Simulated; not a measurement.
# Pb2, PBE: a self-consistent calculation at fixed positions

Program: an electronic-structure code (development build), plane waves with its own PAW datasets. The cell is disordered. It was generated, and needn't be a real material.

## Input

Lengths are in Å, energies in eV and positions fractional. Keys for the starting density, mixing and convergence are left out.

```yaml
crystal:
  lattice:
    - [4.560878, -0.098881, 1.392358]
    - [-0.484601, 3.65678, -0.746962]
    - [-0.437567, 0.543115, 3.865316]
  atoms:
    - { symbol: Pb, position: [0.995196, 0.257877, 0.038079] }
    - { symbol: Pb, position: [0.403751, 0.829538, 0.481007] }
kpoints:
  mp_grid: { grid: [4, 5, 5], shift: [0.5, 0.0, 0.0] }
magnetization:
  spin_polarized: false
scf:
  occupations: { method: fermi_dirac, width: 0.0789 }
  lower_state_search: "off"
hamiltonian:
  pseudopotentials: { kind: paw }
  xc: pbe
basis:
  ecutwfc: 420
```

## Result

- Free energy: -23812.6033 eV per cell, -11906.3016 eV per atom (its zero depends on the PAW datasets)
- Energy extrapolated to zero smearing: -23812.5937 eV per cell
- Valence electrons: 28
- k-points at the start of the run: 50
- Spin: not polarised

Electrons near each atom are the smooth valence density's integral over a sphere (radii in Å: Pb 1.40). The spheres may overlap, only waves up to 11 Å⁻¹ are summed, and the values aren't ionic charges.

| Atom | Electrons |
|---|---|
| Pb 1 | 11.96 |
| Pb 2 | 11.96 |

Long-wave Fourier components of the smooth valence density, as its integral over the cell times exp(-iG·r), in electrons:

| h k l | d, Å | Re | Im |
|---|---|---|---|
| 1 0 0 | 4.602 | 1.84 | -5.59 |
| 0 0 1 | 3.865 | -0.20 | -3.31 |
| 0 1 0 | 3.686 | 3.86 | -1.09 |
| 1 0 1 | 3.248 | 13.9 | 3.66 |
| 1 -1 0 | 3.200 | -7.73 | 11.5 |
| 1 0 -1 | 2.737 | 12.4 | 4.92 |
| 0 1 -1 | 2.683 | -2.57 | -11.8 |
| 0 1 1 | 2.653 | -4.25 | -12.2 |
| 1 -1 1 | 2.638 | 7.07 | 4.16 |
| 1 1 0 | 2.636 | 0.55 | -12.8 |
| 1 -1 -1 | 2.321 | 2.77 | 2.12 |
| 2 0 0 | 2.301 | 7.19 | 5.30 |
| 1 1 1 | 2.276 | -2.45 | 0.04 |
| 2 -1 0 | 2.151 | 4.24 | 5.46 |

This state isn't known to be the ground state.
